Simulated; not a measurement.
# Te4Sc4, a composed functional: a self-consistent calculation at fixed positions

Program: an electronic-structure code (development build), plane waves with its own PAW datasets. The cell matches entry 2018282 of the Crystallography Open Database, at 1.011 times its volume per atom.

## Input

Lengths are in Å, energies in eV and positions fractional. Keys for the starting density, mixing and convergence are left out.

```yaml
crystal:
  lattice:
    - [4.112445, 0.0, 0.0]
    - [-2.056223, 3.561482, 0.0]
    - [0.0, 0.0, 13.653611]
  atoms:
    - { symbol: Te, position: [0.3333, 0.6667, 0.25] }
    - { symbol: Te, position: [0.6666, 0.3333, 0.75] }
    - { symbol: Te, position: [0.0, 0.0, 0.0] }
    - { symbol: Te, position: [0.0, 0.0, 0.5] }
    - { symbol: Sc, position: [0.3333, 0.6667, 0.6183] }
    - { symbol: Sc, position: [0.6666, 0.3333, 0.1183] }
    - { symbol: Sc, position: [0.3333, 0.6667, 0.8817] }
    - { symbol: Sc, position: [0.6667, 0.3334, 0.3817] }
kpoints:
  mp_grid: { grid: [3, 3, 1], shift: [0, 0, 0] }
magnetization:
  spin_polarized: false
scf:
  occupations: { method: fermi_dirac, width: 0.0267 }
hamiltonian:
  pseudopotentials: { kind: paw }
  xc:
    exchange: pbe
    correlation: pbe
    exx: { coeff: 0.264, omega: 0.298 }
basis:
  ecutwfc: 420
```

## Result

The hybrid ran on the mesh above. Its free energy and density were then corrected to a 5×5×2 mesh, by adding the change that a PBE run showed between the two meshes.

- Free energy: -36492.4403 eV per cell, -4561.5550 eV per atom (its zero depends on the PAW datasets)
- Valence electrons: 108
- k-points at the start of the run: 5
- Spin: not polarised

Electrons near each atom are the smooth valence density's integral over a sphere (radii in Å: Te 1.40, Sc 1.40). The spheres may overlap, only waves up to 11 Å⁻¹ are summed, and the values aren't ionic charges.

| Atom | Electrons |
|---|---|
| Te 1 | 14.27 |
| Te 2 | 14.27 |
| Te 3 | 14.36 |
| Te 4 | 14.36 |
| Sc 5 | 9.48 |
| Sc 6 | 9.47 |
| Sc 7 | 9.47 |
| Sc 8 | 9.48 |

Long-wave Fourier components of the smooth valence density, as its integral over the cell times exp(-iG·r), in electrons:

| h k l | d, Å | Re | Im |
|---|---|---|---|
| 0 0 2 | 6.827 | 3.19 | 0.00 |
| 1 -1 0 | 3.562 | -3.49 | -0.01 |
| 0 1 0 | 3.562 | -3.48 | 0.00 |
| 1 0 0 | 3.562 | -3.49 | -0.01 |
| 1 -1 1 | 3.446 | 1.88 | 0.00 |
| 1 -1 -1 | 3.446 | -1.88 | 0.00 |
| 0 1 1 | 3.446 | 1.89 | 0.00 |
| 0 1 -1 | 3.446 | -1.88 | 0.00 |
| 1 0 1 | 3.446 | -1.89 | 0.00 |
| 1 0 -1 | 3.446 | 1.88 | 0.00 |
| 0 0 4 | 3.413 | 14.6 | 0.00 |
| 1 -1 2 | 3.158 | 28.3 | 0.00 |
| 1 -1 -2 | 3.158 | 28.3 | 0.00 |
| 0 1 2 | 3.158 | 28.3 | 0.00 |

This state isn't known to be the ground state.
